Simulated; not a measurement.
# Ti2Cl2O2, r2SCANh: a self-consistent calculation at fixed positions

Program: an electronic-structure code (development build), plane waves with its own PAW datasets. The cell is strained, with displaced atoms. It was generated, and needn't be a real material.

## Input

Lengths are in Å, energies in eV and positions fractional. Keys for the starting density, mixing and convergence are left out.

```yaml
crystal:
  lattice:
    - [3.748626, 0.009987, -0.102855]
    - [0.008906, 3.466022, 0.01667]
    - [-0.217923, 0.039604, 8.371758]
  atoms:
    - { symbol: Ti, position: [0.003913, 0.498594, 0.118968], spin: 1.0 }
    - { symbol: Ti, position: [0.490528, 0.001153, 0.877711], spin: 1.0 }
    - { symbol: Cl, position: [0.015518, 0.003792, 0.319937] }
    - { symbol: Cl, position: [0.498315, 0.503702, 0.673639] }
    - { symbol: O, position: [0.999825, 0.999829, 0.930292] }
    - { symbol: O, position: [0.502474, 0.496743, 0.062825] }
kpoints:
  mp_grid: { grid: [3, 3, 1], shift: [0, 0, 0] }
magnetization:
  spin_polarized: true
scf:
  occupations: { method: gaussian, width: 0.0716 }
  lower_state_search: full
hamiltonian:
  pseudopotentials: { kind: paw }
  xc: r2scanh
basis:
  ecutwfc: 500
```

## Result

The hybrid ran on the mesh above. Its free energy and density were then corrected to a 5×5×2 mesh, by adding the change that an r2SCAN run showed between the two meshes.

- Free energy: -8322.1103 eV per cell, -1387.0184 eV per atom (its zero depends on the PAW datasets)
- Valence electrons: 50
- k-points at the start of the run: 5
- Spin: collinear
- Total spin moment of the cell: about 0.0 μB

Electrons near each atom are the smooth valence density's integral over a sphere (radii in Å: Ti 1.40, Cl 1.28, O 0.95). The spheres may overlap, only waves up to 11 Å⁻¹ are summed, and the values aren't ionic charges. The spin moments are the program's own, from other spheres that don't overlap.

| Atom | Electrons | Spin moment, μB |
|---|---|---|
| Ti 1 | 11.21 | -0.68 |
| Ti 2 | 11.22 | 0.68 |
| Cl 3 | 6.28 | -0.01 |
| Cl 4 | 6.27 | 0.01 |
| O 5 | 5.80 | -0.04 |
| O 6 | 5.80 | 0.04 |

Long-wave Fourier components of the smooth valence density, as its integral over the cell times exp(-iG·r), in electrons:

| h k l | d, Å | Re | Im |
|---|---|---|---|
| 0 0 1 | 8.362 | 20.8 | 0.29 |
| 0 0 2 | 4.181 | 2.01 | 0.07 |
| 1 0 0 | 3.745 | -0.01 | -1.08 |
| 1 0 -1 | 3.488 | 0.31 | 14.3 |
| 0 1 0 | 3.466 | 0.00 | -0.23 |
| 1 0 1 | 3.351 | 0.10 | -14.2 |
| 0 1 1 | 3.213 | -0.26 | 7.02 |
| 0 1 -1 | 3.191 | 0.17 | -7.36 |
| 1 0 -2 | 2.867 | -0.69 | 2.56 |
| 0 0 3 | 2.787 | 0.08 | 0.28 |
| 1 0 2 | 2.718 | 0.29 | -2.19 |
| 0 1 2 | 2.681 | -0.69 | 23.8 |
| 0 1 -2 | 2.656 | -0.75 | -23.7 |
| 1 1 0 | 2.551 | 0.72 | -0.56 |

This state isn't known to be the ground state. A hybrid can settle in a wrong state on a partly filled d or f shell, so these values are doubtful.
